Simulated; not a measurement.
# Pt2In4, r2SCAN: a self-consistent calculation at fixed positions

Program: an electronic-structure code (development build), plane waves with its own PAW datasets. The cell is strained, with displaced atoms. It was generated, and needn't be a real material.

## Input

Lengths are in Å, energies in eV and positions fractional. Keys for the starting density, mixing and convergence are left out.

```yaml
crystal:
  lattice:
    - [-3.235109, 6.459129, 3.230439]
    - [3.232201, -0.000946, 3.229424]
    - [3.234995, 3.231378, -0.00374]
  atoms:
    - { symbol: Pt, position: [0.994359, 0.011695, 0.004604] }
    - { symbol: Pt, position: [0.497946, 0.503789, 0.979511] }
    - { symbol: In, position: [0.101439, 0.37997, 0.250486] }
    - { symbol: In, position: [0.615344, 0.850061, 0.279983] }
    - { symbol: In, position: [0.380403, 0.091828, 0.765313] }
    - { symbol: In, position: [0.88784, 0.604031, 0.767849] }
kpoints:
  mp_grid: { grid: [3, 5, 5], shift: [0.0, 0.0, 0.5] }
magnetization:
  spin_polarized: false
scf:
  occupations: { method: fermi_dirac }
  lower_state_search: "off"
hamiltonian:
  pseudopotentials: { kind: paw }
  xc: r2scan
basis:
  ecutwfc: 500
```

## Result

- Free energy: -47524.0785 eV per cell, -7920.6797 eV per atom (its zero depends on the PAW datasets)
- Energy extrapolated to zero smearing: -47524.0295 eV per cell
- Valence electrons: 88
- k-points at the start of the run: 38
- Spin: not polarised

Electrons near each atom are the smooth valence density's integral over a sphere (radii in Å: Pt 1.40, In 1.40). The spheres may overlap, only waves up to 11 Å⁻¹ are summed, and the values aren't ionic charges.

| Atom | Electrons |
|---|---|
| Pt 1 | 17.13 |
| Pt 2 | 17.09 |
| In 3 | 11.49 |
| In 4 | 11.48 |
| In 5 | 11.47 |
| In 6 | 11.51 |

Long-wave Fourier components of the smooth valence density, as the integral over the cell of the density times exp(-iG·r), in electrons:

| h k l | d, Å | Re | Im |
|---|---|---|---|
| 1 0 0 | 7.464 | 1.00 | 0.76 |
| 1 0 1 | 3.899 | 2.37 | -3.22 |
| 0 1 1 | 3.899 | -0.62 | -2.20 |
| 0 1 0 | 3.897 | -0.92 | 1.05 |
| 0 0 1 | 3.736 | 25.9 | 1.38 |
| 2 0 0 | 3.732 | 31.5 | 1.56 |
| 1 -1 0 | 3.731 | 21.0 | 2.20 |
| 1 1 1 | 3.730 | 24.6 | 0.63 |
| 1 -1 -1 | 3.234 | -8.65 | 0.31 |
| 1 1 0 | 3.232 | -8.42 | -5.06 |
| 2 0 1 | 3.231 | -8.19 | 3.99 |
| 1 0 -1 | 2.969 | 0.53 | 1.40 |
| 2 -1 0 | 2.966 | -2.38 | 2.56 |
| 2 1 1 | 2.963 | -2.00 | -1.95 |

This state isn't known to be the ground state.
